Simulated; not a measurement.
# F6NaBi, a composed functional: a self-consistent calculation at fixed positions

Program: an electronic-structure code (development build), plane waves with its own PAW datasets. The cell is a crystal's, with a point defect. It was generated, and needn't be a real material.

## Input

Lengths are in Å, energies in eV and positions fractional. Keys for the starting density, mixing and convergence are left out.

```yaml
crystal:
  lattice:
    - [5.402295, 0.029691, 0.054606]
    - [-2.675434, 4.539854, -0.018991]
    - [0.033323, -3.027594, 4.968002]
  atoms:
    - { symbol: F, position: [0.002335, 0.998732, 0.001815] }
    - { symbol: Na, position: [0.507416, 0.001456, 0.492807] }
    - { symbol: F, position: [0.392348, 0.205542, 0.237964] }
    - { symbol: Bi, position: [0.026454, 0.432508, 0.245363] }
    - { symbol: F, position: [0.795541, 0.824217, 0.231106] }
    - { symbol: F, position: [0.588992, 0.786371, 0.755554] }
    - { symbol: F, position: [0.982538, 0.579361, 0.757953] }
    - { symbol: F, position: [0.185353, 0.171066, 0.76672] }
kpoints:
  mp_grid: { grid: [3, 3, 2], shift: [0, 0, 0] }
magnetization:
  spin_polarized: false
scf:
  occupations: { method: fermi_dirac }
hamiltonian:
  pseudopotentials: { kind: paw }
  xc:
    exchange: pbe
    correlation: pbe
    exx: { coeff: 0.322, omega: 0.172 }
basis:
  ecutwfc: 420
```

## Result

The hybrid ran on the mesh above. Its free energy and density were then corrected to a 4×5×4 mesh, by adding the change that a PBE run showed between the two meshes.

- Free energy: -18722.5644 eV per cell, -2340.3205 eV per atom (its zero depends on the PAW datasets)
- Valence electrons: 66
- k-points at the start of the run: 10
- Spin: not polarised

Electrons near each atom are the smooth valence density's integral over a sphere (radii in Å: F 0.96, Na 1.40, Bi 1.40). The spheres may overlap, only waves up to 11 Å⁻¹ are summed, and the values aren't ionic charges.

| Atom | Electrons |
|---|---|
| F 1 | 6.57 |
| Na 2 | 8.35 |
| F 3 | 6.62 |
| Bi 4 | 12.31 |
| F 5 | 6.60 |
| F 6 | 6.56 |
| F 7 | 6.63 |
| F 8 | 6.50 |

Long-wave Fourier components of the smooth valence density, as the integral over the cell of the density times exp(-iG·r), in electrons:

| h k l | d, Å | Re | Im |
|---|---|---|---|
| 0 0 1 | 4.973 | 1.37 | -4.70 |
| 1 0 0 | 4.480 | 9.11 | -1.08 |
| 1 -1 0 | 4.397 | 1.93 | 2.91 |
| 0 1 -1 | 4.352 | 7.34 | -3.10 |
| 1 -1 1 | 3.957 | 13.3 | 2.20 |
| 1 0 -1 | 3.924 | 11.5 | 2.22 |
| 0 1 0 | 3.893 | 7.72 | -0.73 |
| 1 0 1 | 2.942 | 14.0 | -2.16 |
| 1 -1 -1 | 2.881 | 14.2 | -2.04 |
| 0 1 -2 | 2.881 | 15.3 | 0.07 |
| 2 -1 0 | 2.701 | -4.18 | 0.34 |
| 1 1 -1 | 2.659 | -0.83 | -3.58 |
| 1 -2 1 | 2.634 | -4.70 | -1.62 |
| 1 -1 2 | 2.525 | -4.99 | -2.31 |

This state isn't known to be the ground state.
